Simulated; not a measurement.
# K2F6RhNa, PBE with spin-orbit coupling: a self-consistent calculation at fixed positions

Program: an electronic-structure code (development build), plane waves with its own PAW datasets. The cell matches entry 1539957 of the Crystallography Open Database, at 1.049 times its volume per atom.

## Input

Lengths are in Å, energies in eV and positions fractional. Keys for the starting density, mixing and convergence are left out.

```yaml
crystal:
  lattice:
    - [0.0, 4.247932, 4.247932]
    - [4.247932, 0.0, 4.247932]
    - [4.247932, 4.247932, 0.0]
  atoms:
    - { symbol: K, position: [0.25, 0.25, 0.25] }
    - { symbol: K, position: [0.75, 0.75, 0.75] }
    - { symbol: F, position: [0.762, 0.238, 0.238] }
    - { symbol: F, position: [0.238, 0.762, 0.238] }
    - { symbol: F, position: [0.238, 0.762, 0.762] }
    - { symbol: F, position: [0.762, 0.238, 0.762] }
    - { symbol: F, position: [0.238, 0.238, 0.762] }
    - { symbol: F, position: [0.762, 0.762, 0.238] }
    - { symbol: Rh, position: [0.0, 0.0, 0.0] }
    - { symbol: Na, position: [0.5, 0.5, 0.5] }
kpoints:
  mp_grid: { grid: [4, 4, 4], shift: [0.0, 0.0, 0.0] }
magnetization:
  noncollinear: true
  spin_orbit: true
scf:
  occupations: { method: fermi_dirac }
hamiltonian:
  pseudopotentials: { kind: paw_fr }
  xc: pbe
basis:
  ecutwfc: 420
```

## Result

- Free energy: -15824.1507 eV per cell, -1582.4151 eV per atom (its zero depends on the PAW datasets)
- Energy extrapolated to zero smearing: -15824.1505 eV per cell
- Valence electrons: 86
- k-points at the start of the run: 8
- Spin: spinor wavefunctions, with every site's spin moment under 0.01 μB

Electrons near each atom are the smooth valence density's integral over a sphere (radii in Å: K 1.40, F 0.96, Rh 1.40, Na 1.40). The spheres may overlap, only waves up to 11 Å⁻¹ are summed, and the values aren't ionic charges.

| Atom | Electrons |
|---|---|
| K 1 | 7.79 |
| K 2 | 7.79 |
| F 3 | 6.69 |
| F 4 | 6.69 |
| F 5 | 6.69 |
| F 6 | 6.69 |
| F 7 | 6.69 |
| F 8 | 6.69 |
| Rh 9 | 16.41 |
| Na 10 | 8.51 |

Long-wave Fourier components of the smooth valence density, as its integral over the cell times exp(-iG·r), in electrons:

| h k l | d, Å | Re | Im |
|---|---|---|---|
| 0 0 1 | 4.905 | 8.99 | 0.00 |
| 0 1 0 | 4.905 | 8.99 | 0.00 |
| 1 0 0 | 4.905 | 8.99 | 0.00 |
| 1 1 1 | 4.905 | 8.99 | 0.00 |
| 0 1 1 | 4.248 | 20.3 | 0.00 |
| 1 0 1 | 4.248 | 20.3 | 0.00 |
| 1 1 0 | 4.248 | 20.3 | 0.00 |
| 0 1 -1 | 3.004 | 16.5 | 0.00 |
| 1 0 -1 | 3.004 | 16.5 | 0.00 |
| 1 1 2 | 3.004 | 16.5 | 0.00 |
| 1 2 1 | 3.004 | 16.5 | 0.00 |
| 1 -1 0 | 3.004 | 16.5 | 0.00 |
| 2 1 1 | 3.004 | 16.5 | 0.00 |
| 0 1 2 | 2.562 | 2.19 | 0.00 |

This state isn't known to be the ground state.
